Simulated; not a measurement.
# F6NaYCs2, r2SCAN: a self-consistent calculation at fixed positions

Program: an electronic-structure code (development build), plane waves with its own PAW datasets. The cell is a known structure type with other elements put in, at an estimated volume. It was generated, and needn't be a real material.

## Input

Lengths are in Å, energies in eV and positions fractional. Keys for the starting density, mixing and convergence are left out.

```yaml
crystal:
  lattice:
    - [0.0, 4.45213, 4.45213]
    - [4.45213, 0.0, 4.45213]
    - [4.45213, 4.45213, 0.0]
  atoms:
    - { symbol: F, position: [0.756, 0.244, 0.244] }
    - { symbol: F, position: [0.244, 0.756, 0.244] }
    - { symbol: F, position: [0.244, 0.756, 0.756] }
    - { symbol: F, position: [0.756, 0.244, 0.756] }
    - { symbol: F, position: [0.244, 0.244, 0.756] }
    - { symbol: F, position: [0.756, 0.756, 0.244] }
    - { symbol: Na, position: [0.5, 0.5, 0.5] }
    - { symbol: "Y", position: [0.0, 0.0, 0.0] }
    - { symbol: Cs, position: [0.25, 0.25, 0.25] }
    - { symbol: Cs, position: [0.75, 0.75, 0.75] }
kpoints:
  mp_grid: { grid: [4, 4, 4], shift: [0.0, 0.0, 0.0] }
magnetization:
  spin_polarized: false
scf:
  occupations: { method: fermi_dirac }
  lower_state_search: "off"
hamiltonian:
  pseudopotentials: { kind: paw }
  xc: r2scan
total_charge: -1
basis:
  ecutwfc: 500
```

## Result

- Free energy: -21586.2454 eV per cell, -2158.6245 eV per atom (its zero depends on the PAW datasets)
- Energy extrapolated to zero smearing: -21586.1562 eV per cell
- Valence electrons: 81
- k-points at the start of the run: 8
- Spin: not polarised

Electrons near each atom are the smooth valence density's integral over a sphere (radii in Å: F 0.96, Na 1.40, Y 1.40, Cs 1.40). The spheres may overlap, only waves up to 11 Å⁻¹ are summed, and the values aren't ionic charges.

| Atom | Electrons |
|---|---|
| F 1 | 6.76 |
| F 2 | 6.76 |
| F 3 | 6.76 |
| F 4 | 6.76 |
| F 5 | 6.76 |
| F 6 | 6.76 |
| Na 7 | 8.49 |
| Y 8 | 9.24 |
| Cs 9 | 6.76 |
| Cs 10 | 6.76 |

Long-wave Fourier components of the smooth valence density, as its integral over the cell times exp(-iG·r), in electrons:

| h k l | d, Å | Re | Im |
|---|---|---|---|
| 0 0 1 | 5.141 | 1.68 | 0.00 |
| 0 1 0 | 5.141 | 1.68 | 0.00 |
| 1 0 0 | 5.141 | 1.68 | 0.00 |
| 1 1 1 | 5.141 | 1.68 | 0.00 |
| 0 1 1 | 4.452 | 17.3 | 0.00 |
| 1 0 1 | 4.452 | 17.3 | 0.00 |
| 1 1 0 | 4.452 | 17.3 | 0.00 |
| 0 1 -1 | 3.148 | 7.60 | 0.00 |
| 1 0 -1 | 3.148 | 7.60 | 0.00 |
| 1 1 2 | 3.148 | 7.60 | 0.00 |
| 1 2 1 | 3.148 | 7.60 | 0.00 |
| 1 -1 0 | 3.148 | 7.60 | 0.00 |
| 2 1 1 | 3.148 | 7.60 | 0.00 |
| 0 1 2 | 2.685 | -2.08 | 0.00 |

This state isn't known to be the ground state.
